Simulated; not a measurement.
# Cu4Sb2, PBE with spin-orbit coupling: a self-consistent calculation at fixed positions

Program: an electronic-structure code (development build), plane waves with its own PAW datasets. The cell is strained, with displaced atoms. It was generated, and needn't be a real material.

## Input

Lengths are in Å, energies in eV and positions fractional. Keys for the starting density, mixing and convergence are left out.

```yaml
crystal:
  lattice:
    - [3.991174, -0.042936, 0.054367]
    - [-0.042936, 4.178995, -0.068001]
    - [0.082953, -0.103756, 5.891942]
  atoms:
    - { symbol: Cu, position: [0.97353, 0.004285, 0.982774] }
    - { symbol: Cu, position: [0.532139, 0.513759, 0.979432] }
    - { symbol: Cu, position: [0.008455, 0.502963, 0.303795] }
    - { symbol: Cu, position: [0.485461, 0.961989, 0.743473] }
    - { symbol: Sb, position: [0.934893, 0.481916, 0.707041] }
    - { symbol: Sb, position: [0.429901, 0.03179, 0.337195] }
kpoints:
  mp_grid: { grid: [5, 4, 3], shift: [0.5, 0.0, 0.0] }
magnetization:
  noncollinear: true
  spin_orbit: true
scf:
  occupations: { method: fermi_dirac }
hamiltonian:
  pseudopotentials: { kind: paw_fr }
  xc: pbe
basis:
  ecutwfc: 420
```

## Result

- Free energy: -39474.5555 eV per cell, -6579.0926 eV per atom (its zero depends on the PAW datasets)
- Energy extrapolated to zero smearing: -39474.5270 eV per cell
- Valence electrons: 106
- k-points at the start of the run: 31
- Spin: spinor wavefunctions, with every site's spin moment under 0.01 μB

Electrons near each atom are the smooth valence density's integral over a sphere (radii in Å: Cu 1.40, Sb 1.40). The spheres may overlap, only waves up to 11 Å⁻¹ are summed, and the values aren't ionic charges.

| Atom | Electrons |
|---|---|
| Cu 1 | 18.65 |
| Cu 2 | 18.82 |
| Cu 3 | 18.60 |
| Cu 4 | 18.81 |
| Sb 5 | 13.37 |
| Sb 6 | 13.13 |

Long-wave Fourier components of the smooth valence density, as its integral over the cell times exp(-iG·r), in electrons:

| h k l | d, Å | Re | Im |
|---|---|---|---|
| 0 0 1 | 5.888 | 18.3 | 6.56 |
| 0 1 0 | 4.176 | -0.55 | 1.71 |
| 1 0 0 | 3.989 | 0.28 | 3.29 |
| 0 1 -1 | 3.462 | 6.30 | -9.53 |
| 0 1 1 | 3.354 | -1.86 | 13.5 |
| 1 0 1 | 3.345 | -9.37 | -6.86 |
| 1 0 -1 | 3.262 | 5.01 | 20.8 |
| 0 0 2 | 2.944 | -9.02 | 18.0 |
| 1 -1 0 | 2.914 | -15.4 | -3.95 |
| 1 1 0 | 2.856 | -15.6 | -12.0 |
| 1 -1 1 | 2.658 | 33.9 | 4.57 |
| 1 1 -1 | 2.573 | 29.0 | -3.14 |
| 1 -1 -1 | 2.568 | 39.9 | 3.03 |
| 1 1 1 | 2.566 | 44.4 | 2.86 |

This state isn't known to be the ground state.
